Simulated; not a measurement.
# GaHGeCaLi2AgAl, r2SCAN: a self-consistent calculation at fixed positions

Program: an electronic-structure code (development build), plane waves with its own PAW datasets. The cell is a stack of two films. It was generated, and needn't be a real material.

## Input

Lengths are in Å, energies in eV and positions fractional. Keys for the starting density, mixing and convergence are left out.

```yaml
crystal:
  lattice:
    - [4.239012, -0.092556, 0.069428]
    - [2.199659, -3.77529, 0.058363]
    - [0.144465, -0.056822, 8.767525]
  atoms:
    - { symbol: Ga, position: [0.076597, 0.625849, 0.168461] }
    - { symbol: H, position: [0.142827, 0.617024, 0.376003] }
    - { symbol: Ge, position: [0.773031, 0.31883, 0.100253] }
    - { symbol: Ca, position: [0.465726, 0.003375, 0.383748] }
    - { symbol: Li, position: [0.519303, 0.179301, 0.808924] }
    - { symbol: Ag, position: [0.850014, 0.517308, 0.929941] }
    - { symbol: Al, position: [0.913565, 0.50564, 0.580613] }
    - { symbol: Li, position: [0.179525, 0.844817, 0.691781] }
kpoints:
  mp_grid: { grid: [5, 5, 2], shift: [0.0, 0.0, 0.0] }
magnetization:
  spin_polarized: false
scf:
  occupations: { method: fermi_dirac }
  lower_state_search: "off"
hamiltonian:
  pseudopotentials: { kind: paw }
  xc: r2scan
basis:
  ecutwfc: 500
```

## Result

- Free energy: -18480.1153 eV per cell, -2310.0144 eV per atom (its zero depends on the PAW datasets)
- Energy extrapolated to zero smearing: -18480.0799 eV per cell
- Valence electrons: 66
- k-points at the start of the run: 26
- Spin: not polarised

Electrons near each atom are the smooth valence density's integral over a sphere (radii in Å: Ga 1.40, H 0.66, Ge 1.40, Ca 1.40, Li 1.40, Ag 1.40, Al 1.40). The spheres may overlap, only waves up to 11 Å⁻¹ are summed, and the values aren't ionic charges.

| Atom | Electrons |
|---|---|
| Ga 1 | 12.32 |
| H 2 | 0.64 |
| Ge 3 | 14.75 |
| Ca 4 | 8.55 |
| Li 5 | 2.72 |
| Ag 6 | 18.99 |
| Al 7 | 2.00 |
| Li 8 | 2.77 |

Long-wave Fourier components of the smooth valence density, as its integral over the cell times exp(-iG·r), in electrons:

| h k l | d, Å | Re | Im |
|---|---|---|---|
| 0 0 1 | 8.764 | 23.4 | -11.3 |
| 0 0 2 | 4.382 | 6.09 | -1.52 |
| 1 1 0 | 3.752 | -9.52 | -6.30 |
| 0 1 0 | 3.726 | -18.9 | -0.88 |
| 1 0 0 | 3.615 | 12.6 | 14.4 |
| 1 1 1 | 3.493 | 9.26 | -9.54 |
| 0 1 1 | 3.444 | -22.7 | -4.01 |
| 0 1 -1 | 3.415 | -23.0 | -4.88 |
| 1 1 -1 | 3.406 | -5.97 | -6.04 |
| 1 0 1 | 3.368 | 12.6 | 15.8 |
| 1 0 -1 | 3.317 | 17.6 | 19.7 |
| 0 0 3 | 2.921 | -5.23 | -2.86 |
| 1 1 2 | 2.900 | 5.21 | -31.4 |
| 0 1 2 | 2.855 | -8.57 | -0.31 |

This state isn't known to be the ground state.
